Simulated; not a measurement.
# Y6C12, a composed functional: a self-consistent calculation at fixed positions

Program: an electronic-structure code (development build), plane waves with its own PAW datasets. The cell is a slab in vacuum. It was generated, and needn't be a real material.

## Input

Lengths are in Å, energies in eV and positions fractional. Keys for the starting density, mixing and convergence are left out.

```yaml
crystal:
  lattice:
    - [3.728163, 0.0, 0.0]
    - [1.959822, -3.658384, 0.0]
    - [0.0, 0.0, 27.20169]
  atoms:
    - { symbol: "Y", position: [0.965606, 0.893692, 0.021003] }
    - { symbol: "Y", position: [0.704653, 0.402471, 0.138427] }
    - { symbol: "Y", position: [0.478232, 0.889957, 0.258307] }
    - { symbol: "Y", position: [0.201655, 0.392767, 0.375106] }
    - { symbol: "Y", position: [0.971979, 0.892267, 0.498461] }
    - { symbol: "Y", position: [0.704575, 0.378835, 0.613401] }
    - { symbol: C, position: [0.221381, 0.333834, 0.074493] }
    - { symbol: C, position: [0.992769, 0.812788, 0.186519] }
    - { symbol: C, position: [0.789645, 0.33148, 0.306255] }
    - { symbol: C, position: [0.530771, 0.800422, 0.426145] }
    - { symbol: C, position: [0.255192, 0.3286, 0.54344] }
    - { symbol: C, position: [0.977354, 0.836085, 0.660413] }
    - { symbol: C, position: [0.402759, 0.948882, 0.095216] }
    - { symbol: C, position: [0.171419, 0.476039, 0.211918] }
    - { symbol: C, position: [0.900076, 0.00046, 0.332135] }
    - { symbol: C, position: [0.617407, 0.483988, 0.446023] }
    - { symbol: C, position: [0.397623, 0.026719, 0.562153] }
    - { symbol: C, position: [0.155895, 0.489324, 0.685999] }
kpoints:
  mp_grid: { grid: [6, 5, 1], shift: [0.0, 0.5, 0.0] }
magnetization:
  spin_polarized: false
scf:
  occupations: { method: gaussian, width: 0.011 }
  lower_state_search: "off"
hamiltonian:
  pseudopotentials: { kind: paw }
  xc:
    exchange: { pbe: { weight: 1.0, kappa: 0.847, mu: 0.2784 } }
    correlation: pbesol
basis:
  ecutwfc: 420
```

## Result

- Free energy: -26406.1403 eV per cell, -1467.0078 eV per atom (its zero depends on the PAW datasets)
- Energy extrapolated to zero smearing: -26406.1401 eV per cell
- Valence electrons: 114
- k-points at the start of the run: 16
- Spin: not polarised

Electrons near each atom are the smooth valence density's integral over a sphere (radii in Å: Y 1.40, C 1.06). The spheres may overlap, only waves up to 11 Å⁻¹ are summed, and the values aren't ionic charges.

| Atom | Electrons |
|---|---|
| Y 1 | 8.73 |
| Y 2 | 8.94 |
| Y 3 | 8.87 |
| Y 4 | 8.87 |
| Y 5 | 8.89 |
| Y 6 | 8.83 |
| C 7 | 3.81 |
| C 8 | 3.97 |
| C 9 | 3.99 |
| C 10 | 4.17 |
| C 11 | 4.45 |
| C 12 | 3.84 |
| C 13 | 3.82 |
| C 14 | 3.98 |
| C 15 | 3.98 |
| C 16 | 4.18 |
| C 17 | 4.44 |
| C 18 | 3.66 |

Long-wave Fourier components of the smooth valence density, as its integral over the cell times exp(-iG·r), in electrons:

| h k l | d, Å | Re | Im |
|---|---|---|---|
| 0 0 1 | 27.202 | -22.1 | -33.4 |
| 0 0 2 | 13.601 | 9.43 | -22.7 |
| 0 0 3 | 9.067 | 5.96 | -1.14 |
| 0 0 4 | 6.800 | -4.41 | -5.31 |
| 0 0 5 | 5.440 | 0.98 | -6.67 |
| 0 0 6 | 4.534 | 5.43 | -1.87 |
| 0 0 7 | 3.886 | -0.49 | 1.89 |
| 0 1 0 | 3.658 | -0.84 | -0.23 |
| 0 1 1 | 3.626 | 4.87 | 1.86 |
| 0 1 -1 | 3.626 | 2.64 | 4.64 |
| 0 1 2 | 3.533 | 3.85 | 4.03 |
| 0 1 -2 | 3.533 | 9.22 | -1.80 |
| 0 0 8 | 3.400 | 8.49 | -5.25 |
| 0 1 3 | 3.393 | 0.45 | 2.69 |

This state isn't known to be the ground state.
